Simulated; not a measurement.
# Ni2O6Na2, a composed functional: a self-consistent calculation at fixed positions

Program: an electronic-structure code (development build), plane waves with its own PAW datasets. The cell is disordered. It was generated, and needn't be a real material.

## Input

Lengths are in Å, energies in eV and positions fractional. Keys for the starting density, mixing and convergence are left out.

```yaml
crystal:
  lattice:
    - [4.79319, 0.086375, 0.848032]
    - [0.273725, 5.15152, -0.155416]
    - [0.882352, 0.279431, 4.841867]
  atoms:
    - { symbol: Ni, position: [0.013638, 0.404721, 0.560632] }
    - { symbol: Ni, position: [0.842812, 0.256922, 0.091717] }
    - { symbol: O, position: [0.610697, 0.986616, 0.410026] }
    - { symbol: O, position: [0.201387, 0.700322, 0.739734] }
    - { symbol: O, position: [0.979841, 0.896682, 0.233615] }
    - { symbol: O, position: [0.460034, 0.462861, 0.350395] }
    - { symbol: O, position: [0.144828, 0.590382, 0.149117] }
    - { symbol: O, position: [0.616874, 0.664397, 0.523803] }
    - { symbol: Na, position: [0.438175, 0.279001, 0.808375] }
    - { symbol: Na, position: [0.679937, 0.76299, 0.970525] }
kpoints:
  mp_grid: { grid: [4, 4, 4], shift: [0.0, 0.0, 0.5] }
magnetization:
  spin_polarized: false
scf:
  occupations: { method: fermi_dirac }
  lower_state_search: "off"
hamiltonian:
  pseudopotentials: { kind: paw }
  xc: { exchange: r2scan, correlation: pbesol }
basis:
  ecutwfc: 500
```

## Result

- Free energy: -18077.9097 eV per cell, -1807.7910 eV per atom (its zero depends on the PAW datasets)
- Energy extrapolated to zero smearing: -18077.7745 eV per cell
- Valence electrons: 90
- k-points at the start of the run: 32
- Spin: not polarised

Electrons near each atom are the smooth valence density's integral over a sphere (radii in Å: Ni 1.38, O 0.95, Na 1.40). The spheres may overlap, only waves up to 11 Å⁻¹ are summed, and the values aren't ionic charges.

| Atom | Electrons |
|---|---|
| Ni 1 | 17.30 |
| Ni 2 | 17.40 |
| O 3 | 5.44 |
| O 4 | 5.37 |
| O 5 | 5.42 |
| O 6 | 5.48 |
| O 7 | 5.42 |
| O 8 | 5.40 |
| Na 9 | 8.44 |
| Na 10 | 8.41 |

Long-wave Fourier components of the smooth valence density, as its integral over the cell times exp(-iG·r), in electrons:

| h k l | d, Å | Re | Im |
|---|---|---|---|
| 0 1 0 | 5.150 | -19.4 | -9.88 |
| 0 0 1 | 4.620 | -0.51 | -4.59 |
| 1 0 0 | 4.556 | 11.0 | 12.7 |
| 1 0 1 | 4.014 | 10.7 | 3.97 |
| 1 1 0 | 3.510 | -2.54 | -0.04 |
| 0 1 1 | 3.465 | 9.17 | -8.62 |
| 0 1 -1 | 3.414 | 10.2 | 4.07 |
| 1 -1 0 | 3.322 | -12.7 | 17.7 |
| 1 1 1 | 3.265 | 15.8 | -10.6 |
| 1 -1 1 | 3.075 | 7.01 | -3.15 |
| 1 0 -1 | 2.795 | -10.6 | 14.6 |
| 0 2 0 | 2.575 | -14.7 | 13.0 |
| 1 1 -1 | 2.483 | 13.9 | 14.6 |
| 1 -1 -1 | 2.431 | -3.66 | -4.25 |

This state isn't known to be the ground state.
